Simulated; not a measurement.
# V2C2O6, r2SCAN: a self-consistent calculation at fixed positions

Program: an electronic-structure code (development build), plane waves with its own PAW datasets. The cell is a known structure type with other elements put in, at an estimated volume. It was generated, and needn't be a real material.

## Input

Lengths are in Å, energies in eV and positions fractional. Keys for the starting density, mixing and convergence are left out.

```yaml
crystal:
  lattice:
    - [2.29803048, 3.9803043, 0.0]
    - [-2.29803048, 3.9803043, 0.0]
    - [-2.29803048, 1.32676542, 5.07388036]
  atoms:
    - { symbol: V, position: [0.0, 0.0, 0.0] }
    - { symbol: V, position: [0.5, 0.0, 0.5] }
    - { symbol: C, position: [0.25, 0.5, 0.75] }
    - { symbol: C, position: [0.75, 0.5, 0.25] }
    - { symbol: O, position: [0.51, 0.24, 0.75] }
    - { symbol: O, position: [0.25, 0.76, 0.75] }
    - { symbol: O, position: [0.99, 0.5, 0.75] }
    - { symbol: O, position: [0.49, 0.76, 0.25] }
    - { symbol: O, position: [0.75, 0.24, 0.25] }
    - { symbol: O, position: [0.01, 0.5, 0.25] }
kpoints:
  mp_grid: { grid: [5, 5, 4], shift: [0.0, 0.5, 0.5] }
magnetization:
  spin_polarized: false
scf:
  occupations: { method: fermi_dirac }
  lower_state_search: "off"
hamiltonian:
  pseudopotentials: { kind: paw }
  xc: r2scan
basis:
  ecutwfc: 500
```

## Result

- Free energy: -9745.0495 eV per cell, -974.5050 eV per atom (its zero depends on the PAW datasets)
- Energy extrapolated to zero smearing: -9744.7645 eV per cell
- Valence electrons: 70
- k-points at the start of the run: 30
- Spin: not polarised

Electrons near each atom are the smooth valence density's integral over a sphere (radii in Å: V 1.40, C 1.06, O 0.95). The spheres may overlap, only waves up to 11 Å⁻¹ are summed, and the values aren't ionic charges.

| Atom | Electrons |
|---|---|
| V 1 | 12.19 |
| V 2 | 12.19 |
| C 3 | 7.21 |
| C 4 | 7.21 |
| O 5 | 6.19 |
| O 6 | 6.19 |
| O 7 | 6.19 |
| O 8 | 6.19 |
| O 9 | 6.19 |
| O 10 | 6.19 |

Long-wave Fourier components of the smooth valence density, as its integral over the cell times exp(-iG·r), in electrons:

| h k l | d, Å | Re | Im |
|---|---|---|---|
| 1 1 1 | 3.527 | 5.24 | 0.00 |
| 0 1 0 | 3.527 | 5.24 | 0.00 |
| 1 0 -1 | 3.527 | 5.24 | 0.00 |
| 1 1 -1 | 2.751 | 26.7 | 0.00 |
| 0 1 2 | 2.751 | 26.7 | 0.00 |
| 1 0 1 | 2.751 | 26.7 | 0.00 |
| 0 0 2 | 2.537 | -12.5 | 0.00 |
| 1 2 1 | 2.298 | 8.09 | 0.00 |
| 2 1 0 | 2.298 | 8.09 | 0.00 |
| 1 -1 -1 | 2.298 | 8.09 | 0.00 |
| 1 2 0 | 2.093 | 13.8 | 0.00 |
| 1 2 2 | 2.093 | -13.8 | 0.00 |
| 1 -1 0 | 2.093 | -13.8 | 0.00 |
| 1 -1 -2 | 2.093 | 13.8 | 0.00 |

This state isn't known to be the ground state.
